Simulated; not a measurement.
# Pd4Si4Th2, PBE: a self-consistent calculation at fixed positions

Program: an electronic-structure code (development build), plane waves with its own PAW datasets. The cell is strained, with displaced atoms. It was generated, and needn't be a real material.

## Input

Lengths are in Å, energies in eV and positions fractional. Keys for the starting density, mixing and convergence are left out.

```yaml
crystal:
  lattice:
    - [-2.058698, 2.133687, 4.885014]
    - [4.148721, 0.027746, 0.00151]
    - [2.114191, 6.250564, -4.798071]
  atoms:
    - { symbol: Pd, position: [0.115754, 0.264321, 0.61545] }
    - { symbol: Pd, position: [0.641655, 0.236622, 0.121261] }
    - { symbol: Pd, position: [0.372674, 0.747771, 0.875436] }
    - { symbol: Pd, position: [0.856043, 0.747826, 0.357516] }
    - { symbol: Si, position: [0.060714, 0.428004, 0.31482] }
    - { symbol: Si, position: [0.591397, 0.393773, 0.811933] }
    - { symbol: Si, position: [0.435596, 0.66268, 0.188306] }
    - { symbol: Si, position: [0.963363, 0.635682, 0.690882] }
    - { symbol: Th, position: [0.012593, 0.959354, 0.991267] }
    - { symbol: Th, position: [0.50368, 0.040753, 0.494023] }
kpoints:
  mp_grid: { grid: [4, 5, 3], shift: [0.5, 0.5, 0.0] }
magnetization:
  spin_polarized: false
scf:
  occupations: { method: fermi_dirac }
  lower_state_search: "off"
hamiltonian:
  pseudopotentials: { kind: paw }
  xc: pbe
basis:
  ecutwfc: 420
```

## Result

- Free energy: -56909.7350 eV per cell, -5690.9735 eV per atom (its zero depends on the PAW datasets)
- Energy extrapolated to zero smearing: -56909.6562 eV per cell
- Valence electrons: 112
- k-points at the start of the run: 30
- Spin: not polarised

Electrons near each atom are the smooth valence density's integral over a sphere (radii in Å: Pd 1.40, Si 1.40, Th 1.40). The spheres may overlap, only waves up to 11 Å⁻¹ are summed, and the values aren't ionic charges.

| Atom | Electrons |
|---|---|
| Pd 1 | 17.73 |
| Pd 2 | 17.74 |
| Pd 3 | 17.71 |
| Pd 4 | 17.77 |
| Si 5 | 4.04 |
| Si 6 | 3.73 |
| Si 7 | 3.99 |
| Si 8 | 3.97 |
| Th 9 | 8.61 |
| Th 10 | 8.54 |

Long-wave Fourier components of the smooth valence density, as its integral over the cell times exp(-iG·r), in electrons:

| h k l | d, Å | Re | Im |
|---|---|---|---|
| 0 0 1 | 7.640 | 0.99 | -1.49 |
| 1 0 0 | 5.182 | 0.98 | 2.36 |
| 1 0 -1 | 4.863 | -45.1 | 0.05 |
| 1 0 1 | 3.879 | 9.12 | 0.65 |
| 0 0 2 | 3.820 | 5.45 | 0.95 |
| 0 1 0 | 3.817 | 5.27 | 1.17 |
| 1 -1 -1 | 3.815 | 4.24 | -1.33 |
| 0 1 1 | 3.677 | 2.87 | 2.71 |
| 1 -1 0 | 3.639 | -3.50 | 1.05 |
| 1 0 -2 | 3.501 | -1.74 | -0.77 |
| 1 -1 -2 | 3.225 | -3.54 | -3.32 |
| 0 1 -1 | 3.201 | 0.87 | 4.94 |
| 0 1 2 | 2.968 | -34.7 | -4.95 |
| 1 -1 1 | 2.929 | -34.3 | -2.54 |

This state isn't known to be the ground state.
